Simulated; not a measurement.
# S8P8, r2SCAN: a self-consistent calculation at fixed positions

Program: an electronic-structure code (development build), plane waves with its own PAW datasets. The cell is disordered. It was generated, and needn't be a real material.

## Input

Lengths are in Å, energies in eV and positions fractional. Keys for the starting density, mixing and convergence are left out.

```yaml
crystal:
  lattice:
    - [7.738926, -0.337575, -0.234354]
    - [-2.86269, 6.729955, -0.171055]
    - [0.508003, 0.864569, 8.024528]
  atoms:
    - { symbol: S, position: [0.529429, 0.69958, 0.934808] }
    - { symbol: S, position: [0.10979, 0.850979, 0.388457] }
    - { symbol: P, position: [0.756127, 0.712811, 0.610352] }
    - { symbol: P, position: [0.305119, 0.565674, 0.635325] }
    - { symbol: P, position: [0.210255, 0.89537, 0.744532] }
    - { symbol: P, position: [0.710079, 0.102176, 0.241572] }
    - { symbol: S, position: [0.042482, 0.143808, 0.574499] }
    - { symbol: S, position: [0.736089, 0.642089, 0.238312] }
    - { symbol: S, position: [0.028004, 0.255931, 0.918388] }
    - { symbol: S, position: [0.879645, 0.420409, 0.478909] }
    - { symbol: S, position: [0.87296, 0.560314, 0.918992] }
    - { symbol: S, position: [0.440749, 0.279314, 0.429179] }
    - { symbol: P, position: [0.629419, 0.030092, 0.665995] }
    - { symbol: P, position: [0.375858, 0.689383, 0.274599] }
    - { symbol: P, position: [0.493713, 0.322269, 0.786103] }
    - { symbol: P, position: [0.294122, 0.140127, 0.104337] }
kpoints:
  mp_grid: { grid: [3, 3, 3], shift: [0.5, 0.0, 0.0] }
magnetization:
  spin_polarized: false
scf:
  occupations: { method: gaussian, width: 0.0181 }
  lower_state_search: "off"
hamiltonian:
  pseudopotentials: { kind: paw }
  xc: r2scan
basis:
  ecutwfc: 500
```

## Result

- Free energy: -13295.0201 eV per cell, -830.9388 eV per atom (its zero depends on the PAW datasets)
- Energy extrapolated to zero smearing: -13295.0188 eV per cell
- Valence electrons: 88
- k-points at the start of the run: 14
- Spin: not polarised

Electrons near each atom are the smooth valence density's integral over a sphere (radii in Å: S 1.32, P 1.39). The spheres may overlap, only waves up to 11 Å⁻¹ are summed, and the values aren't ionic charges.

| Atom | Electrons |
|---|---|
| S 1 | 4.87 |
| S 2 | 4.86 |
| P 3 | 3.73 |
| P 4 | 3.74 |
| P 5 | 3.73 |
| P 6 | 3.62 |
| S 7 | 4.85 |
| S 8 | 4.81 |
| S 9 | 4.81 |
| S 10 | 4.87 |
| S 11 | 4.81 |
| S 12 | 4.84 |
| P 13 | 3.75 |
| P 14 | 3.70 |
| P 15 | 3.79 |
| P 16 | 3.67 |

Long-wave Fourier components of the smooth valence density, as its integral over the cell times exp(-iG·r), in electrons:

| h k l | d, Å | Re | Im |
|---|---|---|---|
| 0 0 1 | 8.064 | -8.71 | 4.91 |
| 1 0 0 | 6.986 | -1.04 | 2.14 |
| 0 1 0 | 6.588 | -3.89 | 0.07 |
| 1 -1 0 | 6.357 | 5.06 | -4.51 |
| 1 0 1 | 5.431 | -0.99 | 3.15 |
| 0 1 1 | 5.285 | 0.19 | 0.65 |
| 1 0 -1 | 5.141 | -4.50 | -0.76 |
| 1 -1 -1 | 5.033 | 5.66 | 3.17 |
| 1 -1 1 | 4.952 | -2.71 | 4.02 |
| 0 1 -1 | 4.937 | -5.16 | 2.60 |
| 0 0 2 | 4.032 | 0.84 | 4.59 |
| 1 1 0 | 4.006 | -1.18 | -8.88 |
| 2 -1 0 | 3.851 | -3.11 | -3.98 |
| 1 1 1 | 3.698 | -4.11 | -7.22 |

This state isn't known to be the ground state.
